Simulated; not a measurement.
# Ni3Ho, RPBE: a self-consistent calculation at fixed positions

Program: an electronic-structure code (development build), plane waves with its own PAW datasets. The cell is a known structure type with other elements put in, at an estimated volume. It was generated, and needn't be a real material.

## Input

Lengths are in Å, energies in eV and positions fractional. Keys for the starting density, mixing and convergence are left out.

```yaml
crystal:
  lattice:
    - [3.782056, 0.0, 0.0]
    - [0.0, 3.782056, 0.0]
    - [0.0, 0.0, 3.782056]
  atoms:
    - { symbol: Ni, position: [0.0, 0.5, 0.5] }
    - { symbol: Ni, position: [0.5, 0.0, 0.5] }
    - { symbol: Ni, position: [0.5, 0.5, 0.0] }
    - { symbol: Ho, position: [0.0, 0.0, 0.0] }
kpoints:
  mp_grid: { grid: [5, 5, 5], shift: [0.0, 0.0, 0.0] }
magnetization:
  spin_polarized: false
scf:
  occupations: { method: fermi_dirac, width: 0.0485 }
  lower_state_search: "off"
hamiltonian:
  pseudopotentials: { kind: paw }
  xc: rpbe
basis:
  ecutwfc: 420
```

## Result

- Free energy: -28862.4885 eV per cell, -7215.6221 eV per atom (its zero depends on the PAW datasets)
- Energy extrapolated to zero smearing: -28862.3409 eV per cell
- Valence electrons: 75
- k-points at the start of the run: 10
- Spin: not polarised

Electrons near each atom are the smooth valence density's integral over a sphere (radii in Å: Ni 1.38, Ho 1.40). The spheres may overlap, only waves up to 11 Å⁻¹ are summed, and the values aren't ionic charges.

| Atom | Electrons |
|---|---|
| Ni 1 | 17.74 |
| Ni 2 | 17.74 |
| Ni 3 | 17.74 |
| Ho 4 | 19.44 |

Long-wave Fourier components of the smooth valence density, as its integral over the cell times exp(-iG·r), in electrons:

| h k l | d, Å | Re | Im |
|---|---|---|---|
| 0 0 1 | 3.782 | 0.63 | 0.00 |
| 0 1 0 | 3.782 | 0.63 | 0.00 |
| 1 0 0 | 3.782 | 0.63 | 0.00 |
| 0 1 1 | 2.674 | -0.36 | 0.00 |
| 0 1 -1 | 2.674 | -0.36 | 0.00 |
| 1 0 1 | 2.674 | -0.36 | 0.00 |
| 1 0 -1 | 2.674 | -0.36 | 0.00 |
| 1 1 0 | 2.674 | -0.36 | 0.00 |
| 1 -1 0 | 2.674 | -0.36 | 0.00 |
| 1 1 1 | 2.184 | 43.9 | 0.00 |
| 1 1 -1 | 2.184 | 43.9 | 0.00 |
| 1 -1 1 | 2.184 | 43.9 | 0.00 |
| 1 -1 -1 | 2.184 | 43.9 | 0.00 |
| 0 0 2 | 1.891 | 38.6 | 0.00 |

This state isn't known to be the ground state.
